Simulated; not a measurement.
# AuCl4Tl2, PBE: a self-consistent calculation at fixed positions

Program: an electronic-structure code (development build), plane waves with its own PAW datasets. The cell is disordered. It was generated, and needn't be a real material.

## Input

Lengths are in Å, energies in eV and positions fractional. Keys for the starting density, mixing and convergence are left out.

```yaml
crystal:
  lattice:
    - [6.03034, 0.607525, 0.749285]
    - [0.471742, 5.99243, -0.52599]
    - [-0.234797, -0.588481, 6.674275]
  atoms:
    - { symbol: Au, position: [0.688967, 0.545556, 0.987851] }
    - { symbol: Cl, position: [0.584744, 0.698702, 0.484448] }
    - { symbol: Cl, position: [0.570537, 0.142505, 0.33842] }
    - { symbol: Cl, position: [0.13703, 0.719143, 0.165829] }
    - { symbol: Cl, position: [0.78843, 0.989569, 0.804028] }
    - { symbol: Tl, position: [0.246757, 0.160549, 0.963829] }
    - { symbol: Tl, position: [0.029274, 0.30461, 0.502964] }
kpoints:
  mp_grid: { grid: [3, 3, 3], shift: [0.5, 0.5, 0.5] }
magnetization:
  spin_polarized: false
scf:
  occupations: { method: fermi_dirac }
  lower_state_search: "off"
hamiltonian:
  pseudopotentials: { kind: paw }
  xc: pbe
basis:
  ecutwfc: 420
```

## Result

- Free energy: -40356.5346 eV per cell, -5765.2192 eV per atom (its zero depends on the PAW datasets)
- Energy extrapolated to zero smearing: -40356.4590 eV per cell
- Valence electrons: 73
- k-points at the start of the run: 14
- Spin: not polarised

Electrons near each atom are the smooth valence density's integral over a sphere (radii in Å: Au 1.40, Cl 1.28, Tl 1.40). The spheres may overlap, only waves up to 11 Å⁻¹ are summed, and the values aren't ionic charges.

| Atom | Electrons |
|---|---|
| Au 1 | 17.41 |
| Cl 2 | 5.96 |
| Cl 3 | 6.02 |
| Cl 4 | 6.06 |
| Cl 5 | 6.03 |
| Tl 6 | 11.08 |
| Tl 7 | 11.07 |

Long-wave Fourier components of the smooth valence density, as its integral over the cell times exp(-iG·r), in electrons:

| h k l | d, Å | Re | Im |
|---|---|---|---|
| 0 0 1 | 6.558 | 12.4 | -1.40 |
| 1 0 0 | 5.986 | -0.67 | 9.57 |
| 0 1 0 | 5.839 | -7.13 | -7.05 |
| 0 1 -1 | 4.851 | -8.19 | 2.16 |
| 1 0 1 | 4.688 | -10.7 | 4.89 |
| 1 1 0 | 4.623 | -9.31 | -19.2 |
| 1 0 -1 | 4.195 | -0.72 | 0.08 |
| 0 1 1 | 3.995 | -2.45 | 7.85 |
| 1 1 -1 | 3.903 | -2.67 | -3.27 |
| 1 -1 0 | 3.844 | 11.2 | -3.85 |
| 1 1 1 | 3.665 | 6.25 | -7.68 |
| 1 -1 1 | 3.647 | 8.17 | -14.5 |
| 0 0 2 | 3.279 | 23.9 | 8.26 |
| 0 1 -2 | 3.128 | -22.0 | -10.9 |

This state isn't known to be the ground state.
